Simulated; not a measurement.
# Cu4Li4O6, PBE: a self-consistent calculation at fixed positions

Program: an electronic-structure code (development build), plane waves with its own PAW datasets. The cell is a known structure type with other elements put in, at an estimated volume. It was generated, and needn't be a real material.

## Input

Lengths are in Å, energies in eV and positions fractional. Keys for the starting density, mixing and convergence are left out.

```yaml
crystal:
  lattice:
    - [5.3685319, 0.0, 0.0]
    - [0.0, 5.49029217, 0.0]
    - [-2.51165191, 0.0, 4.81457641]
  atoms:
    - { symbol: Cu, position: [0.335, 0.122, 0.073] }
    - { symbol: Cu, position: [0.665, 0.622, 0.427] }
    - { symbol: Cu, position: [0.665, 0.878, 0.927] }
    - { symbol: Cu, position: [0.335, 0.378, 0.573] }
    - { symbol: Li, position: [0.152, 0.846, 0.411] }
    - { symbol: Li, position: [0.848, 0.346, 0.089] }
    - { symbol: Li, position: [0.848, 0.154, 0.589] }
    - { symbol: Li, position: [0.152, 0.654, 0.911] }
    - { symbol: O, position: [0.372, 0.425, 0.247] }
    - { symbol: O, position: [0.628, 0.925, 0.253] }
    - { symbol: O, position: [0.628, 0.575, 0.753] }
    - { symbol: O, position: [0.372, 0.075, 0.747] }
    - { symbol: O, position: [0.0, 0.0, 0.0] }
    - { symbol: O, position: [0.0, 0.5, 0.5] }
kpoints:
  mp_grid: { grid: [4, 4, 4], shift: [0.5, 0.5, 0.0] }
magnetization:
  spin_polarized: true
scf:
  occupations: { method: fermi_dirac }
hamiltonian:
  pseudopotentials: { kind: paw }
  xc: pbe
basis:
  ecutwfc: 420
```

## Result

- Free energy: -30720.3160 eV per cell, -2194.3083 eV per atom (its zero depends on the PAW datasets)
- Energy extrapolated to zero smearing: -30720.1551 eV per cell
- Valence electrons: 124
- k-points at the start of the run: 16
- Spin: collinear, with every site's spin moment under 0.01 μB

Electrons near each atom are the smooth valence density's integral over a sphere (radii in Å: Cu 1.40, Li 1.40, O 0.95). The spheres may overlap, only waves up to 11 Å⁻¹ are summed, and the values aren't ionic charges.

| Atom | Electrons |
|---|---|
| Cu 1 | 20.09 |
| Cu 2 | 20.09 |
| Cu 3 | 20.09 |
| Cu 4 | 20.09 |
| Li 5 | 2.86 |
| Li 6 | 2.86 |
| Li 7 | 2.86 |
| Li 8 | 2.86 |
| O 9 | 5.75 |
| O 10 | 5.75 |
| O 11 | 5.75 |
| O 12 | 5.75 |
| O 13 | 5.76 |
| O 14 | 5.76 |

Long-wave Fourier components of the smooth valence density, as its integral over the cell times exp(-iG·r), in electrons:

| h k l | d, Å | Re | Im |
|---|---|---|---|
| 1 0 0 | 4.760 | -33.0 | 0.00 |
| 0 1 1 | 3.620 | 45.9 | 0.00 |
| 0 1 -1 | 3.620 | 45.9 | 0.00 |
| 1 1 0 | 3.596 | -38.2 | 0.00 |
| 1 -1 0 | 3.596 | 38.2 | 0.00 |
| 1 1 -1 | 3.534 | -6.04 | 0.00 |
| 1 -1 -1 | 3.534 | -6.04 | 0.00 |
| 0 2 0 | 2.745 | 18.1 | 0.00 |
| 1 0 -2 | 2.712 | 37.8 | 0.00 |
| 1 1 1 | 2.494 | -17.3 | 0.00 |
| 1 -1 1 | 2.494 | -17.3 | 0.00 |
| 1 1 -2 | 2.432 | -23.8 | 0.00 |
| 1 -1 -2 | 2.432 | 23.8 | 0.00 |
| 2 1 -1 | 2.410 | -6.62 | 0.00 |

This state isn't known to be the ground state.
